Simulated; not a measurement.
# LaIn3, a composed functional: a self-consistent calculation at fixed positions

Program: an electronic-structure code (development build), plane waves with its own PAW datasets. The cell is a known structure type with other elements put in, then strained and with its atoms displaced. It was generated, and needn't be a real material.

## Input

Lengths are in Å, energies in eV and positions fractional. Keys for the starting density, mixing and convergence are left out.

```yaml
crystal:
  lattice:
    - [4.688559, 0.080326, 0.084501]
    - [0.080326, 4.674387, -0.013563]
    - [0.084501, -0.013563, 4.651519]
  atoms:
    - { symbol: La, position: [0.991034, 0.940685, 0.966532] }
    - { symbol: In, position: [0.973105, 0.452904, 0.490419] }
    - { symbol: In, position: [0.480505, 0.050825, 0.409925] }
    - { symbol: In, position: [0.409251, 0.504826, 0.00885] }
kpoints:
  mp_grid: { grid: [2, 2, 2], shift: [0, 0, 0] }
magnetization:
  spin_polarized: false
scf:
  occupations: { method: fermi_dirac }
hamiltonian:
  pseudopotentials: { kind: paw }
  xc:
    exchange: pbe
    correlation: pbe
    exx: [{ coeff: 0.368, omega: 0.849 }, { coeff: 0.086 }]
basis:
  ecutwfc: 420
```

## Result

The hybrid ran on the mesh above. Its free energy and density were then corrected to a 4×4×4 mesh, by adding the change that a PBE run showed between the two meshes.

- Free energy: -23066.1634 eV per cell, -5766.5408 eV per atom (its zero depends on the PAW datasets)
- Valence electrons: 50
- k-points at the start of the run: 8
- Spin: not polarised

Electrons near each atom are the smooth valence density's integral over a sphere (radii in Å: La 1.40, In 1.40). The spheres may overlap, only waves up to 11 Å⁻¹ are summed, and the values aren't ionic charges.

| Atom | Electrons |
|---|---|
| La 1 | 8.32 |
| In 2 | 11.52 |
| In 3 | 11.54 |
| In 4 | 11.59 |

Long-wave Fourier components of the smooth valence density, as its integral over the cell times exp(-iG·r), in electrons:

| h k l | d, Å | Re | Im |
|---|---|---|---|
| 1 0 0 | 4.684 | -1.63 | -4.61 |
| 0 1 0 | 4.672 | -3.71 | -3.24 |
| 0 0 1 | 4.649 | -1.74 | -5.12 |
| 1 1 0 | 3.366 | -4.15 | 4.11 |
| 1 0 1 | 3.361 | -4.37 | 0.51 |
| 0 1 -1 | 3.307 | -0.90 | 8.83 |
| 0 1 1 | 3.284 | -4.61 | 4.02 |
| 1 -1 0 | 3.252 | -4.48 | 0.76 |
| 1 0 -1 | 3.241 | -2.90 | -9.76 |
| 1 1 1 | 2.755 | 21.4 | 11.2 |
| 1 -1 1 | 2.703 | 19.5 | 8.54 |
| 1 1 -1 | 2.700 | 20.0 | 2.51 |
| 1 -1 -1 | 2.628 | 20.9 | 0.51 |
| 2 0 0 | 2.342 | 15.9 | 8.89 |

This state isn't known to be the ground state.
